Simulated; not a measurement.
# InKRb2F6, r2SCAN: a self-consistent calculation at fixed positions

Program: an electronic-structure code (development build), plane waves with its own PAW datasets. The cell is strained, with displaced atoms. It was generated, and needn't be a real material. It carries a charge of -1 e.

## Input

Lengths are in Å, energies in eV and positions fractional. Keys for the starting density, mixing and convergence are left out.

```yaml
crystal:
  lattice:
    - [-0.046725, 4.393932, 4.385941]
    - [4.34664, -0.035193, 4.374409]
    - [4.385145, 4.420905, -0.073698]
  atoms:
    - { symbol: In, position: [0.011265, 0.00135, 0.017493] }
    - { symbol: K, position: [0.506225, 0.492717, 0.499409] }
    - { symbol: Rb, position: [0.242745, 0.244797, 0.31415] }
    - { symbol: Rb, position: [0.777675, 0.793914, 0.700036] }
    - { symbol: F, position: [0.25153, 0.17088, 0.811697] }
    - { symbol: F, position: [0.763557, 0.794836, 0.255394] }
    - { symbol: F, position: [0.684531, 0.243566, 0.271971] }
    - { symbol: F, position: [0.21177, 0.759366, 0.77459] }
    - { symbol: F, position: [0.250101, 0.765806, 0.217865] }
    - { symbol: F, position: [0.736495, 0.223068, 0.818306] }
kpoints:
  mp_grid: { grid: [4, 4, 4], shift: [0.5, 0.0, 0.0] }
magnetization:
  spin_polarized: false
scf:
  occupations: { method: cold, width: 0.0359 }
  lower_state_search: "off"
hamiltonian:
  pseudopotentials: { kind: paw }
  xc: r2scan
total_charge: -1
basis:
  ecutwfc: 500
```

## Result

- Free energy: -18570.2050 eV per cell, -1857.0205 eV per atom (its zero depends on the PAW datasets)
- Energy extrapolated to zero smearing: -18570.2053 eV per cell
- Valence electrons: 83
- k-points at the start of the run: 32
- Spin: not polarised

Electrons near each atom are the smooth valence density's integral over a sphere (radii in Å: In 1.40, K 1.40, Rb 1.40, F 0.96). The spheres may overlap, only waves up to 11 Å⁻¹ are summed, and the values aren't ionic charges.

| Atom | Electrons |
|---|---|
| In 1 | 12.27 |
| K 2 | 8.13 |
| Rb 3 | 7.50 |
| Rb 4 | 7.50 |
| F 5 | 6.85 |
| F 6 | 6.78 |
| F 7 | 6.78 |
| F 8 | 6.76 |
| F 9 | 6.81 |
| F 10 | 6.76 |

Long-wave Fourier components of the smooth valence density, as the integral over the cell of the density times exp(-iG·r), in electrons:

| h k l | d, Å | Re | Im |
|---|---|---|---|
| 0 0 1 | 5.146 | 4.98 | -1.92 |
| 1 0 0 | 5.105 | 3.44 | -0.88 |
| 0 1 0 | 5.086 | 12.5 | -0.11 |
| 1 1 1 | 5.033 | 11.0 | -2.49 |
| 1 0 1 | 4.425 | 17.1 | -0.77 |
| 1 1 0 | 4.416 | 17.9 | 5.65 |
| 0 1 1 | 4.389 | 16.9 | 0.77 |
| 0 1 -1 | 3.148 | 12.8 | -2.56 |
| 1 0 -1 | 3.143 | 10.4 | -5.36 |
| 1 -1 0 | 3.119 | 10.2 | -5.85 |
| 1 1 2 | 3.113 | 9.44 | -7.10 |
| 2 1 1 | 3.104 | 8.87 | 2.67 |
| 1 2 1 | 3.083 | 12.1 | -5.62 |
| 1 1 -1 | 2.686 | 4.35 | -1.64 |

This state isn't known to be the ground state.
